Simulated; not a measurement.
# Zn2Te2N4H7O, BLYP: a self-consistent calculation at fixed positions

Program: an electronic-structure code (development build), plane waves with its own PAW datasets. The cell is a crystal's, with a point defect. It was generated, and needn't be a real material.

## Input

Lengths are in Å, energies in eV and positions fractional. Keys for the starting density, mixing and convergence are left out.

```yaml
crystal:
  lattice:
    - [4.246456, 0.02408, -0.003101]
    - [0.039384, 7.10535, -0.046148]
    - [-1.1452, -0.054676, 7.351491]
  atoms:
    - { symbol: Zn, position: [0.765513, 0.95442, 0.554708] }
    - { symbol: Zn, position: [0.24145, 0.457396, 0.4337] }
    - { symbol: Te, position: [0.755795, 0.322908, 0.623578] }
    - { symbol: Te, position: [0.222231, 0.845309, 0.381656] }
    - { symbol: "N", position: [0.878088, 0.829993, 0.831764] }
    - { symbol: "N", position: [0.169486, 0.334104, 0.187179] }
    - { symbol: H, position: [0.807629, 0.68919, 0.799552] }
    - { symbol: H, position: [0.210801, 0.186279, 0.190254] }
    - { symbol: H, position: [0.043074, 0.861829, 0.893047] }
    - { symbol: H, position: [0.932495, 0.379267, 0.118508] }
    - { symbol: "N", position: [0.615246, 0.904279, 0.940912] }
    - { symbol: "N", position: [0.359896, 0.399357, 0.061646] }
    - { symbol: H, position: [0.592111, 0.027906, 0.918321] }
    - { symbol: H, position: [0.403942, 0.53868, 0.090919] }
    - { symbol: H, position: [0.742459, 0.888284, 0.068384] }
    - { symbol: O, position: [0.209233, 0.376604, 0.938607] }
kpoints:
  mp_grid: { grid: [4, 3, 3], shift: [0.0, 0.0, 0.0] }
magnetization:
  spin_polarized: false
scf:
  occupations: { method: fermi_dirac }
  lower_state_search: "off"
hamiltonian:
  pseudopotentials: { kind: paw }
  xc: blyp
basis:
  ecutwfc: 420
```

## Result

- Free energy: -22865.9815 eV per cell, -1429.1238 eV per atom (its zero depends on the PAW datasets)
- Energy extrapolated to zero smearing: -22865.9239 eV per cell
- Valence electrons: 89
- k-points at the start of the run: 19
- Spin: not polarised

Electrons near each atom are the smooth valence density's integral over a sphere (radii in Å: Zn 1.40, Te 1.40, N 1.02, H 0.66, O 0.95). The spheres may overlap, only waves up to 11 Å⁻¹ are summed, and the values aren't ionic charges.

| Atom | Electrons |
|---|---|
| Zn 1 | 11.28 |
| Zn 2 | 11.34 |
| Te 3 | 14.18 |
| Te 4 | 14.23 |
| N 5 | 5.51 |
| N 6 | 5.51 |
| H 7 | 0.87 |
| H 8 | 0.87 |
| H 9 | 1.46 |
| H 10 | 0.83 |
| N 11 | 5.43 |
| N 12 | 6.93 |
| H 13 | 1.23 |
| H 14 | 0.98 |
| H 15 | 0.97 |
| O 16 | 6.58 |

Long-wave Fourier components of the smooth valence density, as its integral over the cell times exp(-iG·r), in electrons:

| h k l | d, Å | Re | Im |
|---|---|---|---|
| 0 0 1 | 7.350 | -19.5 | 1.11 |
| 0 1 0 | 7.105 | -1.68 | -4.10 |
| 0 1 -1 | 5.142 | -8.61 | -6.32 |
| 0 1 1 | 5.075 | 0.43 | 1.71 |
| 1 0 0 | 4.195 | 5.11 | -5.14 |
| 1 0 -1 | 3.913 | 24.7 | -4.39 |
| 0 0 2 | 3.675 | 19.0 | 4.51 |
| 1 1 0 | 3.627 | 1.39 | 19.0 |
| 1 -1 0 | 3.598 | -0.85 | 16.8 |
| 0 2 0 | 3.552 | 3.96 | 47.2 |
| 1 1 -1 | 3.450 | -16.1 | -1.24 |
| 1 0 1 | 3.423 | -31.7 | -3.67 |
| 1 -1 -1 | 3.405 | 13.2 | 2.74 |
| 0 1 -2 | 3.282 | 20.5 | -4.62 |

This state isn't known to be the ground state.
